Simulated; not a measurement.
# B6O4K2, a composed functional: a self-consistent calculation at fixed positions

Program: an electronic-structure code (development build), plane waves with its own PAW datasets. The cell is a known structure type with other elements put in, at an estimated volume. It was generated, and needn't be a real material.

## Input

Lengths are in Å, energies in eV and positions fractional. Keys for the starting density, mixing and convergence are left out.

```yaml
crystal:
  lattice:
    - [0.0, 3.345917, 0.0]
    - [6.263208, -1.672959, 0.0]
    - [2.766411, 0.0, -6.362322]
  atoms:
    - { symbol: B, position: [0.0606, 0.1212, 0.5979] }
    - { symbol: B, position: [0.9394, 0.8788, 0.4021] }
    - { symbol: O, position: [0.1953, 0.3906, 0.3153] }
    - { symbol: O, position: [0.8047, 0.6094, 0.6847] }
    - { symbol: B, position: [0.6884, 0.3768, 0.5735] }
    - { symbol: B, position: [0.3116, 0.6232, 0.4265] }
    - { symbol: K, position: [0.1346, 0.2692, 0.9567] }
    - { symbol: K, position: [0.8654, 0.7308, 0.0433] }
    - { symbol: B, position: [0.5964, 0.1928, 0.3564] }
    - { symbol: B, position: [0.4036, 0.8072, 0.6436] }
    - { symbol: O, position: [0.5204, 0.0408, 0.7605] }
    - { symbol: O, position: [0.4796, 0.9592, 0.2395] }
kpoints:
  mp_grid: { grid: [6, 3, 3], shift: [0.0, 0.5, 0.5] }
magnetization:
  spin_polarized: false
scf:
  occupations: { method: fermi_dirac }
  lower_state_search: "off"
hamiltonian:
  pseudopotentials: { kind: paw }
  xc: { exchange: r2scan, correlation: pbe }
basis:
  ecutwfc: 500
```

## Result

- Free energy: -6276.2216 eV per cell, -523.0185 eV per atom (its zero depends on the PAW datasets)
- Energy extrapolated to zero smearing: -6276.1557 eV per cell
- Valence electrons: 60
- k-points at the start of the run: 28
- Spin: not polarised

Electrons near each atom are the smooth valence density's integral over a sphere (radii in Å: B 1.15, O 0.95, K 1.40). The spheres may overlap, only waves up to 11 Å⁻¹ are summed, and the values aren't ionic charges.

| Atom | Electrons |
|---|---|
| B 1 | 2.32 |
| B 2 | 2.32 |
| O 3 | 5.57 |
| O 4 | 5.57 |
| B 5 | 2.38 |
| B 6 | 2.38 |
| K 7 | 7.94 |
| K 8 | 7.94 |
| B 9 | 2.33 |
| B 10 | 2.33 |
| O 11 | 5.60 |
| O 12 | 5.60 |

Long-wave Fourier components of the smooth valence density, as its integral over the cell times exp(-iG·r), in electrons:

| h k l | d, Å | Re | Im |
|---|---|---|---|
| 0 0 1 | 6.362 | -0.49 | 0.00 |
| 0 1 0 | 5.744 | 2.00 | 0.00 |
| 0 1 1 | 5.489 | 1.92 | 0.00 |
| 0 1 -1 | 3.607 | 2.03 | 0.00 |
| 0 1 2 | 3.420 | 3.66 | 0.00 |
| 1 0 0 | 3.212 | 0.30 | 0.00 |
| 1 -1 0 | 3.212 | 0.30 | 0.00 |
| 0 0 2 | 3.181 | -4.08 | 0.00 |
| 0 2 1 | 3.127 | 2.07 | 0.00 |
| 1 -1 -1 | 3.006 | -1.12 | 0.00 |
| 1 0 1 | 3.006 | -1.12 | 0.00 |
| 0 2 0 | 2.872 | -1.54 | 0.00 |
| 1 0 -1 | 2.747 | 10.2 | 0.00 |
| 1 -1 1 | 2.747 | 10.2 | 0.00 |

This state isn't known to be the ground state.
